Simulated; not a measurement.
# Nb2O4Na2, r2SCAN: a self-consistent calculation at fixed positions

Program: an electronic-structure code (development build), plane waves with its own PAW datasets. The cell is a slab in vacuum. It was generated, and needn't be a real material.

## Input

Lengths are in Å, energies in eV and positions fractional. Keys for the starting density, mixing and convergence are left out.

```yaml
crystal:
  lattice:
    - [3.021045, 0.0, 0.0]
    - [-1.434732, 2.295408, 0.0]
    - [0.0, 0.0, 27.5067163]
  atoms:
    - { symbol: Nb, position: [0.72255, 0.284317, 0.48008759] }
    - { symbol: Nb, position: [0.483148, 0.580947, 0.69098456] }
    - { symbol: O, position: [0.410386, 0.632372, 0.42916543] }
    - { symbol: O, position: [0.816729, 0.286967, 0.64741731] }
    - { symbol: O, position: [0.408783, 0.601644, 0.52269279] }
    - { symbol: O, position: [0.66408, 0.335852, 0.30901544] }
    - { symbol: Na, position: [0.02286, 0.98992, 0.36679525] }
    - { symbol: Na, position: [0.113376, 0.935095, 0.58375107] }
kpoints:
  mp_grid: { grid: [7, 8, 1], shift: [0.0, 0.5, 0.0] }
magnetization:
  spin_polarized: false
scf:
  occupations: { method: fermi_dirac }
  lower_state_search: "off"
hamiltonian:
  pseudopotentials: { kind: paw }
  xc: r2scan
efield:
  axis: 3
  dipole_correction: true
  amplitude: 0.099
basis:
  ecutwfc: 500
```

## Result

- Free energy: -14378.2633 eV per cell, -1797.2829 eV per atom (its zero depends on the PAW datasets)
- Energy extrapolated to zero smearing: -14378.1917 eV per cell
- Valence electrons: 68
- k-points at the start of the run: 28
- Spin: not polarised

Electrons near each atom are the smooth valence density's integral over a sphere (radii in Å: Nb 1.40, O 0.95, Na 1.40). The spheres may overlap, only waves up to 11 Å⁻¹ are summed, and the values aren't ionic charges.

| Atom | Electrons |
|---|---|
| Nb 1 | 12.24 |
| Nb 2 | 11.88 |
| O 3 | 5.76 |
| O 4 | 5.88 |
| O 5 | 5.94 |
| O 6 | 5.22 |
| Na 7 | 8.62 |
| Na 8 | 8.57 |

Long-wave Fourier components of the smooth valence density, as its integral over the cell times exp(-iG·r), in electrons:

| h k l | d, Å | Re | Im |
|---|---|---|---|
| 0 0 1 | 27.507 | -48.2 | 5.69 |
| 0 0 2 | 13.753 | 9.66 | -3.01 |
| 0 0 3 | 9.169 | 10.6 | -4.75 |
| 0 0 4 | 6.877 | -2.10 | 7.73 |
| 0 0 5 | 5.501 | -13.2 | -3.08 |
| 0 0 6 | 4.585 | 13.4 | -2.18 |
| 0 0 7 | 3.929 | -1.50 | 1.02 |
| 0 0 8 | 3.438 | -5.36 | 5.35 |
| 0 0 9 | 3.056 | 0.66 | -10.2 |
| 0 0 10 | 2.751 | 6.14 | 9.03 |
| 1 0 0 | 2.562 | -2.55 | 2.62 |
| 1 0 1 | 2.551 | 2.95 | -3.37 |
| 1 0 -1 | 2.551 | -1.29 | 2.53 |
| 1 0 2 | 2.518 | -1.70 | -2.20 |

This state isn't known to be the ground state.
